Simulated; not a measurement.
# Sn8O16, r2SCAN +U: a self-consistent calculation at fixed positions

Program: an electronic-structure code (development build), plane waves with its own PAW datasets. The cell is a crystal's, with a point defect. It was generated, and needn't be a real material.

## Input

Lengths are in Å, energies in eV and positions fractional. Keys for the starting density, mixing and convergence are left out.

```yaml
crystal:
  lattice:
    - [4.79812378, 4.79812378, 0.0]
    - [-4.79812378, 4.79812378, 0.0]
    - [0.0, 0.0, 6.33352338]
  atoms:
    - { symbol: Sn, position: [0.0, 0.006246828, 0.007967892] }
    - { symbol: Sn, position: [0.0, 0.006246828, 0.492032108] }
    - { symbol: Sn, position: [0.5, 0.5, 0.0] }
    - { symbol: Sn, position: [0.5, 0.5, 0.5] }
    - { symbol: Sn, position: [0.5, 0.0, 0.25] }
    - { symbol: Sn, position: [0.5, 0.0, 0.75] }
    - { symbol: Sn, position: [0.0, 0.5, 0.25] }
    - { symbol: Sn, position: [0.0, 0.490287482, 0.75] }
    - { symbol: O, position: [0.304, 0.0, 0.0] }
    - { symbol: O, position: [0.304, 0.0, 0.5] }
    - { symbol: O, position: [0.804, 0.5, 0.0] }
    - { symbol: O, position: [0.804, 0.5, 0.5] }
    - { symbol: O, position: [0.696, 0.0, 0.0] }
    - { symbol: O, position: [0.696, 0.0, 0.5] }
    - { symbol: O, position: [0.196, 0.5, 0.0] }
    - { symbol: O, position: [0.196, 0.5, 0.5] }
    - { symbol: O, position: [0.5, 0.696, 0.25] }
    - { symbol: O, position: [0.5, 0.696, 0.75] }
    - { symbol: O, position: [0.0, 0.196, 0.25] }
    - { symbol: O, position: [0.0, 0.196, 0.75] }
    - { symbol: O, position: [0.5, 0.304, 0.25] }
    - { symbol: O, position: [0.5, 0.304, 0.75] }
    - { symbol: O, position: [0.0, 0.804, 0.25] }
    - { symbol: O, position: [0.0, 0.804, 0.75], spin: 1.0 }
kpoints:
  mp_grid: { grid: [3, 3, 3], shift: [0.0, 0.0, 0.0] }
magnetization:
  spin_polarized: true
scf:
  occupations: { method: fermi_dirac, width: 0.0423 }
hamiltonian:
  pseudopotentials: { kind: paw }
  xc: r2scan
  hubbard:
    projectors: all-electron-ortho-atomic
    sites: [{ species: O, l: p, u_eff: 7.66 }]
basis:
  ecutwfc: 500
total_charge: 1
```

## Result

- Free energy: -57376.2916 eV per cell, -2390.6788 eV per atom (its zero depends on the PAW datasets)
- Energy extrapolated to zero smearing: -57376.2916 eV per cell
- Valence electrons: 207
- k-points at the start of the run: 8
- Spin: collinear

Electrons near each atom are the smooth valence density's integral over a sphere (radii in Å: Sn 1.40, O 0.95). The spheres may overlap, only waves up to 11 Å⁻¹ are summed, and the values aren't ionic charges. The spin moments are the program's own, from other spheres that don't overlap.

| Atom | Electrons | Spin moment, μB |
|---|---|---|
| Sn 1 | 12.48 | 0.00 |
| Sn 2 | 12.48 | 0.00 |
| Sn 3 | 12.46 | 0.00 |
| Sn 4 | 12.46 | 0.00 |
| Sn 5 | 12.45 | 0.00 |
| Sn 6 | 12.46 | 0.00 |
| Sn 7 | 12.46 | 0.00 |
| Sn 8 | 12.49 | 0.00 |
| O 9 | 5.88 | 0.01 |
| O 10 | 5.88 | 0.01 |
| O 11 | 5.88 | 0.00 |
| O 12 | 5.88 | 0.00 |
| O 13 | 5.88 | 0.01 |
| O 14 | 5.88 | 0.01 |
| O 15 | 5.88 | 0.00 |
| O 16 | 5.88 | 0.00 |
| O 17 | 5.88 | 0.00 |
| O 18 | 5.89 | 0.00 |
| O 19 | 5.93 | 0.00 |
| O 20 | 5.90 | 0.00 |
| O 21 | 5.88 | 0.00 |
| O 22 | 5.88 | 0.00 |
| O 23 | 5.89 | 0.00 |
| O 24 | 5.56 | 0.86 |

Long-wave Fourier components of the smooth valence density, as its integral over the cell times exp(-iG·r), in electrons:

| h k l | d, Å | Re | Im |
|---|---|---|---|
| 0 1 0 | 6.786 | -0.14 | -1.91 |
| 1 0 0 | 6.786 | -0.35 | 0.00 |
| 0 0 1 | 6.333 | 0.00 | -1.47 |
| 1 1 0 | 4.798 | -0.10 | -1.75 |
| 1 -1 0 | 4.798 | -0.10 | 1.75 |
| 0 1 1 | 4.630 | 0.97 | -1.14 |
| 0 1 -1 | 4.630 | -0.97 | 1.14 |
| 1 0 1 | 4.630 | 0.00 | -1.37 |
| 1 0 -1 | 4.630 | 0.00 | 1.37 |
| 1 1 1 | 3.825 | 0.85 | -1.04 |
| 1 1 -1 | 3.825 | -0.85 | 1.04 |
| 1 -1 1 | 3.825 | -0.85 | -1.04 |
| 1 -1 -1 | 3.825 | 0.85 | 1.04 |
| 0 2 0 | 3.393 | 78.3 | -0.56 |

This state isn't known to be the ground state.
